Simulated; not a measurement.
# CuO6SeBa2, r2SCAN: a self-consistent calculation at fixed positions

Program: an electronic-structure code (development build), plane waves with its own PAW datasets. The cell is a known structure type with other elements put in, then strained and with its atoms displaced. It was generated, and needn't be a real material.

## Input

Lengths are in Å, energies in eV and positions fractional. Keys for the starting density, mixing and convergence are left out.

```yaml
crystal:
  lattice:
    - [-0.231491, 5.339854, -0.034325]
    - [5.400354, -0.231491, -0.072243]
    - [2.640275, 2.580715, -4.178304]
  atoms:
    - { symbol: Cu, position: [0.996334, 0.99066, 0.051901] }
    - { symbol: O, position: [0.285275, 0.289609, 0.994536] }
    - { symbol: O, position: [0.201973, 0.679563, 0.057118] }
    - { symbol: O, position: [0.719125, 0.699197, 0.024942] }
    - { symbol: O, position: [0.707649, 0.231294, 0.016506] }
    - { symbol: Se, position: [0.531159, 0.473774, 0.97478] }
    - { symbol: O, position: [0.274577, 0.23766, 0.470632] }
    - { symbol: O, position: [0.737958, 0.733262, 0.593002] }
    - { symbol: Ba, position: [0.729333, 0.232139, 0.543252] }
    - { symbol: Ba, position: [0.239214, 0.701265, 0.518572] }
kpoints:
  mp_grid: { grid: [4, 4, 5], shift: [0.0, 0.5, 0.5] }
magnetization:
  spin_polarized: false
scf:
  occupations: { method: fermi_dirac }
  lower_state_search: "off"
hamiltonian:
  pseudopotentials: { kind: paw }
  xc: r2scan
basis:
  ecutwfc: 500
```

## Result

- Free energy: -27447.3512 eV per cell, -2744.7351 eV per atom (its zero depends on the PAW datasets)
- Energy extrapolated to zero smearing: -27447.2755 eV per cell
- Valence electrons: 91
- k-points at the start of the run: 40
- Spin: not polarised

Electrons near each atom are the smooth valence density's integral over a sphere (radii in Å: Cu 1.40, O 0.95, Se 1.40, Ba 1.40). The spheres may overlap, only waves up to 11 Å⁻¹ are summed, and the values aren't ionic charges.

| Atom | Electrons |
|---|---|
| Cu 1 | 18.59 |
| O 2 | 6.16 |
| O 3 | 5.66 |
| O 4 | 5.83 |
| O 5 | 5.93 |
| Se 6 | 19.22 |
| O 7 | 5.66 |
| O 8 | 6.00 |
| Ba 9 | 7.51 |
| Ba 10 | 7.51 |

Long-wave Fourier components of the smooth valence density, as its integral over the cell times exp(-iG·r), in electrons:

| h k l | d, Å | Re | Im |
|---|---|---|---|
| 0 1 1 | 4.567 | -0.36 | -7.72 |
| 1 0 1 | 4.503 | -2.68 | -3.62 |
| 0 1 0 | 4.452 | -2.02 | -1.92 |
| 1 0 0 | 4.444 | 0.42 | 2.84 |
| 0 0 1 | 4.124 | 27.7 | -2.21 |
| 1 -1 0 | 3.961 | 27.2 | -5.64 |
| 1 1 1 | 3.632 | 27.2 | -1.14 |
| 1 -1 -1 | 2.870 | 21.1 | -2.99 |
| 1 -1 1 | 2.843 | 21.4 | -5.22 |
| 1 1 2 | 2.765 | 20.8 | -1.19 |
| 0 2 1 | 2.692 | 19.9 | 0.06 |
| 1 1 0 | 2.688 | 20.0 | 6.27 |
| 2 0 1 | 2.662 | 20.2 | -10.4 |
| 0 1 2 | 2.476 | 6.75 | -13.3 |

This state isn't known to be the ground state.
